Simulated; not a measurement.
# AlNiF6, PBE: a self-consistent calculation at fixed positions

Program: an electronic-structure code (development build), plane waves with its own PAW datasets. The cell is a known structure type with other elements put in, then strained and with its atoms displaced. It was generated, and needn't be a real material.

## Input

Lengths are in Å, energies in eV and positions fractional. Keys for the starting density, mixing and convergence are left out.

```yaml
crystal:
  lattice:
    - [2.539403, 4.107551, -0.003915]
    - [-2.447677, 4.054593, 0.057325]
    - [-0.085429, -2.693091, 4.191987]
  atoms:
    - { symbol: Al, position: [0.483488, 0.444651, 0.502439] }
    - { symbol: Ni, position: [0.01433, 0.029121, 0.045086] }
    - { symbol: F, position: [0.215267, 0.646766, 0.745673] }
    - { symbol: F, position: [0.870575, 0.308549, 0.763449] }
    - { symbol: F, position: [0.634795, 0.905834, 0.793818] }
    - { symbol: F, position: [0.817736, 0.342761, 0.239972] }
    - { symbol: F, position: [0.069549, 0.763661, 0.225611] }
    - { symbol: F, position: [0.375123, 0.113625, 0.248354] }
kpoints:
  mp_grid: { grid: [5, 5, 4], shift: [0.0, 0.0, 0.5] }
magnetization:
  spin_polarized: false
scf:
  occupations: { method: fermi_dirac }
  lower_state_search: "off"
hamiltonian:
  pseudopotentials: { kind: paw }
  xc: pbe
basis:
  ecutwfc: 420
```

## Result

- Free energy: -11226.5994 eV per cell, -1403.3249 eV per atom (its zero depends on the PAW datasets)
- Energy extrapolated to zero smearing: -11226.5149 eV per cell
- Valence electrons: 63
- k-points at the start of the run: 50
- Spin: not polarised

Electrons near each atom are the smooth valence density's integral over a sphere (radii in Å: Al 1.40, Ni 1.38, F 0.96). The spheres may overlap, only waves up to 11 Å⁻¹ are summed, and the values aren't ionic charges.

| Atom | Electrons |
|---|---|
| Al 1 | 3.91 |
| Ni 2 | 20.64 |
| F 3 | 6.75 |
| F 4 | 6.78 |
| F 5 | 6.70 |
| F 6 | 6.93 |
| F 7 | 6.77 |
| F 8 | 6.91 |

Long-wave Fourier components of the smooth valence density, as its integral over the cell times exp(-iG·r), in electrons:

| h k l | d, Å | Re | Im |
|---|---|---|---|
| 0 0 1 | 4.208 | 16.9 | -4.17 |
| 1 0 0 | 4.049 | 19.2 | 0.33 |
| 0 1 0 | 4.031 | 14.8 | -3.41 |
| 1 1 -1 | 3.867 | 14.0 | -0.65 |
| 1 0 -1 | 3.577 | 18.8 | 6.52 |
| 0 1 -1 | 3.459 | 20.9 | 5.19 |
| 1 1 0 | 3.448 | 14.9 | -3.13 |
| 0 1 1 | 2.561 | 7.53 | -7.09 |
| 1 0 1 | 2.526 | 8.10 | -4.75 |
| 1 -1 0 | 2.493 | -4.26 | -0.42 |
| 1 1 -2 | 2.480 | 9.37 | 6.87 |
| 2 1 -1 | 2.410 | -0.93 | -0.67 |
| 1 2 -1 | 2.366 | 2.08 | -0.54 |
| 1 0 -2 | 2.191 | 8.59 | 6.85 |

This state isn't known to be the ground state.
